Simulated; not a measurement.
# B2Au, a composed functional: a self-consistent calculation at fixed positions

Program: an electronic-structure code (development build), plane waves with its own PAW datasets. The cell is a known structure type with other elements put in, then strained and with its atoms displaced. It was generated, and needn't be a real material.

## Input

Lengths are in Å, energies in eV and positions fractional. Keys for the starting density, mixing and convergence are left out.

```yaml
crystal:
  lattice:
    - [2.926726, 0.007538, 0.032213]
    - [-1.456835, 2.678369, -0.0005]
    - [0.03479, 0.019462, 3.137383]
  atoms:
    - { symbol: B, position: [0.352692, 0.691411, 0.491278] }
    - { symbol: B, position: [0.695934, 0.378999, 0.493019] }
    - { symbol: Au, position: [0.969434, 0.961141, 0.011568] }
kpoints:
  mp_grid: { grid: [7, 7, 6], shift: [0.5, 0.5, 0.0] }
magnetization:
  spin_polarized: false
scf:
  occupations: { method: gaussian, width: 0.0525 }
  lower_state_search: "off"
hamiltonian:
  pseudopotentials: { kind: paw }
  xc: { exchange: slater, correlation: lda }
basis:
  ecutwfc: 420
```

## Result

- Free energy: -13160.6995 eV per cell, -4386.8998 eV per atom (its zero depends on the PAW datasets)
- Energy extrapolated to zero smearing: -13160.6987 eV per cell
- Valence electrons: 25
- k-points at the start of the run: 148
- Spin: not polarised

Electrons near each atom are the smooth valence density's integral over a sphere (radii in Å: B 1.15, Au 1.40). The spheres may overlap, only waves up to 11 Å⁻¹ are summed, and the values aren't ionic charges.

| Atom | Electrons |
|---|---|
| B 1 | 3.67 |
| B 2 | 3.64 |
| Au 3 | 18.56 |

Long-wave Fourier components of the smooth valence density, as its integral over the cell times exp(-iG·r), in electrons:

| h k l | d, Å | Re | Im |
|---|---|---|---|
| 0 0 1 | 3.137 | 8.96 | -1.03 |
| 0 1 0 | 2.682 | 8.83 | 2.86 |
| 1 0 0 | 2.574 | 8.84 | 2.08 |
| 1 -1 0 | 2.564 | 8.98 | -0.58 |
| 0 1 1 | 2.050 | 8.00 | 1.16 |
| 0 1 -1 | 2.026 | 7.55 | 2.11 |
| 1 0 1 | 2.015 | 7.61 | 0.82 |
| 1 -1 1 | 1.998 | 7.50 | -0.84 |
| 1 -1 -1 | 1.972 | 7.38 | 0.14 |
| 1 0 -1 | 1.966 | 7.10 | 1.74 |
| 0 0 2 | 1.568 | 4.68 | -0.57 |
| 1 1 0 | 1.529 | 3.63 | 1.64 |
| 1 -2 0 | 1.522 | 3.79 | -1.12 |
| 2 -1 0 | 1.463 | 3.37 | 0.49 |

This state isn't known to be the ground state.
